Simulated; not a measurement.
# Os2CaSe2, a composed functional: a self-consistent calculation at fixed positions

Program: an electronic-structure code (development build), plane waves with its own PAW datasets. The cell is a known structure type with other elements put in, then strained and with its atoms displaced. It was generated, and needn't be a real material.

## Input

Lengths are in Å, energies in eV and positions fractional. Keys for the starting density, mixing and convergence are left out.

```yaml
crystal:
  lattice:
    - [2.005931, 3.471633, -0.001947]
    - [-1.995302, 3.465496, 0.012821]
    - [-0.024449, 0.010395, 6.626041]
  atoms:
    - { symbol: Os, position: [0.325963, 0.332822, 0.385536] }
    - { symbol: Os, position: [0.645918, 0.665565, 0.620804] }
    - { symbol: Ca, position: [0.009841, 0.986032, 0.001533] }
    - { symbol: Se, position: [0.314975, 0.341444, 0.744904] }
    - { symbol: Se, position: [0.665833, 0.659377, 0.244849] }
kpoints:
  mp_grid: { grid: [5, 5, 3], shift: [0.5, 0.5, 0.0] }
magnetization:
  spin_polarized: false
scf:
  occupations: { method: fermi_dirac }
  lower_state_search: "off"
hamiltonian:
  pseudopotentials: { kind: paw }
  xc: { exchange: r2scan, correlation: pbe }
basis:
  ecutwfc: 500
```

## Result

- Free energy: -35567.8105 eV per cell, -7113.5621 eV per atom (its zero depends on the PAW datasets)
- Energy extrapolated to zero smearing: -35567.7338 eV per cell
- Valence electrons: 74
- k-points at the start of the run: 38
- Spin: not polarised

Electrons near each atom are the smooth valence density's integral over a sphere (radii in Å: Os 1.40, Ca 1.40, Se 1.40). The spheres may overlap, only waves up to 11 Å⁻¹ are summed, and the values aren't ionic charges.

| Atom | Electrons |
|---|---|
| Os 1 | 15.07 |
| Os 2 | 15.08 |
| Ca 3 | 8.58 |
| Se 4 | 15.66 |
| Se 5 | 15.53 |

Long-wave Fourier components of the smooth valence density, as its integral over the cell times exp(-iG·r), in electrons:

| h k l | d, Å | Re | Im |
|---|---|---|---|
| 0 0 1 | 6.626 | -12.3 | 0.33 |
| 1 0 0 | 3.471 | -15.5 | -2.01 |
| 1 1 0 | 3.469 | -15.2 | -1.46 |
| 0 1 0 | 3.461 | -17.0 | 0.56 |
| 0 0 2 | 3.313 | -15.1 | -1.67 |
| 1 0 -1 | 3.080 | 3.99 | 1.12 |
| 0 1 1 | 3.078 | 20.2 | 1.07 |
| 1 1 1 | 3.077 | 4.28 | -0.34 |
| 1 1 -1 | 3.069 | 19.8 | 0.12 |
| 1 0 1 | 3.068 | 21.9 | 1.18 |
| 0 1 -1 | 3.058 | 4.91 | 1.67 |
| 0 1 2 | 2.403 | 25.8 | 0.53 |
| 1 0 -2 | 2.402 | 0.53 | -1.82 |
| 1 1 2 | 2.400 | 0.88 | 0.47 |

This state isn't known to be the ground state.
